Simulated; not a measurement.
# O6Tl6P, PBE: a self-consistent calculation at fixed positions

Program: an electronic-structure code (development build), plane waves with its own PAW datasets. The cell is a known structure type with other elements put in, then strained and with its atoms displaced. It was generated, and needn't be a real material.

## Input

Lengths are in Å, energies in eV and positions fractional. Keys for the starting density, mixing and convergence are left out.

```yaml
crystal:
  lattice:
    - [4.82497, 2.627972, 3.198644]
    - [-4.83657, 2.706124, 3.147165]
    - [0.061881, -5.2956, 3.13878]
  atoms:
    - { symbol: O, position: [0.250906, 0.96223, 0.116236] }
    - { symbol: O, position: [0.096547, 0.304003, 0.970691] }
    - { symbol: O, position: [0.96212, 0.098133, 0.283538] }
    - { symbol: O, position: [0.712339, 0.028473, 0.884045] }
    - { symbol: O, position: [0.874049, 0.70545, 0.020898] }
    - { symbol: O, position: [0.041195, 0.874853, 0.690326] }
    - { symbol: Tl, position: [0.108937, 0.265997, 0.550423] }
    - { symbol: Tl, position: [0.590555, 0.158301, 0.28127] }
    - { symbol: Tl, position: [0.289612, 0.56262, 0.153099] }
    - { symbol: Tl, position: [0.844738, 0.693755, 0.430117] }
    - { symbol: Tl, position: [0.464123, 0.830935, 0.714844] }
    - { symbol: Tl, position: [0.717139, 0.423263, 0.82777] }
    - { symbol: P, position: [0.011503, 0.994404, 0.986883] }
kpoints:
  mp_grid: { grid: [3, 3, 3], shift: [0.0, 0.0, 0.0] }
magnetization:
  spin_polarized: false
scf:
  occupations: { method: fermi_dirac }
  lower_state_search: "off"
hamiltonian:
  pseudopotentials: { kind: paw }
  xc: pbe
basis:
  ecutwfc: 420
```

## Result

- Free energy: -72815.9551 eV per cell, -5601.2273 eV per atom (its zero depends on the PAW datasets)
- Energy extrapolated to zero smearing: -72815.8689 eV per cell
- Valence electrons: 119
- k-points at the start of the run: 14
- Spin: not polarised

Electrons near each atom are the smooth valence density's integral over a sphere (radii in Å: O 0.95, Tl 1.40, P 1.39). The spheres may overlap, only waves up to 11 Å⁻¹ are summed, and the values aren't ionic charges.

| Atom | Electrons |
|---|---|
| O 1 | 5.68 |
| O 2 | 5.61 |
| O 3 | 5.71 |
| O 4 | 5.64 |
| O 5 | 5.61 |
| O 6 | 5.62 |
| Tl 7 | 11.44 |
| Tl 8 | 11.21 |
| Tl 9 | 11.32 |
| Tl 10 | 11.33 |
| Tl 11 | 11.38 |
| Tl 12 | 11.31 |
| P 13 | 5.69 |

Long-wave Fourier components of the smooth valence density, as its integral over the cell times exp(-iG·r), in electrons:

| h k l | d, Å | Re | Im |
|---|---|---|---|
| 1 0 0 | 6.244 | 11.7 | 5.91 |
| 0 1 0 | 6.240 | 6.50 | 0.22 |
| 0 0 1 | 6.072 | 6.64 | -0.29 |
| 1 -1 0 | 4.830 | 1.47 | 2.94 |
| 0 1 -1 | 4.685 | 3.98 | 0.77 |
| 1 0 -1 | 4.620 | 3.47 | -0.72 |
| 1 0 1 | 4.128 | -9.78 | -3.38 |
| 1 1 0 | 4.089 | -2.36 | -3.45 |
| 0 1 1 | 4.081 | -7.21 | -0.03 |
| 1 -1 1 | 3.817 | -6.59 | -0.47 |
| 1 -1 -1 | 3.745 | -5.21 | 1.54 |
| 1 1 -1 | 3.682 | -9.16 | 5.17 |
| 1 1 1 | 3.161 | 25.1 | 1.81 |
| 2 0 0 | 3.122 | -2.30 | -5.37 |

This state isn't known to be the ground state.
